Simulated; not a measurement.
# Ag6Sn2, LDA: a self-consistent calculation at fixed positions

Program: an electronic-structure code (development build), plane waves with its own PAW datasets. The cell is a crystal's, with a point defect. It was generated, and needn't be a real material.

## Input

Lengths are in Å, energies in eV and positions fractional. Keys for the starting density, mixing and convergence are left out.

```yaml
crystal:
  lattice:
    - [5.898254, 0.004061, 0.055147]
    - [0.003252, 4.721566, 0.024906]
    - [0.047906, 0.027012, 5.034061]
  atoms:
    - { symbol: Ag, position: [0.964198, 0.198536, 0.617795] }
    - { symbol: Ag, position: [0.531274, 0.300295, 0.644393] }
    - { symbol: Sn, position: [0.523895, 0.780184, 0.317216] }
    - { symbol: Ag, position: [0.046935, 0.781497, 0.303259] }
    - { symbol: Ag, position: [0.242883, 0.764826, 0.872083] }
    - { symbol: Ag, position: [0.810435, 0.229207, 0.178123] }
    - { symbol: Sn, position: [0.29467, 0.202477, 0.133959] }
    - { symbol: Ag, position: [0.73702, 0.773421, 0.800792] }
kpoints:
  mp_grid: { grid: [3, 4, 4], shift: [0.0, 0.5, 0.0] }
magnetization:
  spin_polarized: false
scf:
  occupations: { method: gaussian, width: 0.0604 }
  lower_state_search: "off"
hamiltonian:
  pseudopotentials: { kind: paw }
  xc: lda
basis:
  ecutwfc: 420
```

## Result

- Free energy: -56505.2186 eV per cell, -7063.1523 eV per atom (its zero depends on the PAW datasets)
- Energy extrapolated to zero smearing: -56505.2173 eV per cell
- Valence electrons: 142
- k-points at the start of the run: 24
- Spin: not polarised

Electrons near each atom are the smooth valence density's integral over a sphere (radii in Å: Ag 1.40, Sn 1.40). The spheres may overlap, only waves up to 11 Å⁻¹ are summed, and the values aren't ionic charges.

| Atom | Electrons |
|---|---|
| Ag 1 | 18.34 |
| Ag 2 | 18.23 |
| Sn 3 | 12.49 |
| Ag 4 | 18.38 |
| Ag 5 | 18.32 |
| Ag 6 | 18.30 |
| Sn 7 | 12.57 |
| Ag 8 | 18.21 |

Long-wave Fourier components of the smooth valence density, as its integral over the cell times exp(-iG·r), in electrons:

| h k l | d, Å | Re | Im |
|---|---|---|---|
| 1 0 0 | 5.897 | 6.75 | 8.24 |
| 0 0 1 | 5.033 | -1.00 | 2.37 |
| 0 1 0 | 4.721 | 14.4 | 1.46 |
| 1 0 1 | 3.865 | -6.99 | -18.9 |
| 1 0 -1 | 3.793 | 3.54 | 0.34 |
| 1 1 0 | 3.688 | 22.5 | 0.42 |
| 1 -1 0 | 3.683 | -3.40 | -1.65 |
| 0 1 1 | 3.462 | 0.34 | 6.43 |
| 0 1 -1 | 3.425 | 3.46 | 17.0 |
| 1 1 1 | 3.004 | -6.02 | -2.61 |
| 1 -1 1 | 2.978 | -8.62 | 9.54 |
| 1 -1 -1 | 2.968 | -4.11 | -12.2 |
| 2 0 0 | 2.949 | 0.21 | 1.07 |
| 1 1 -1 | 2.947 | -3.62 | 0.76 |

This state isn't known to be the ground state.
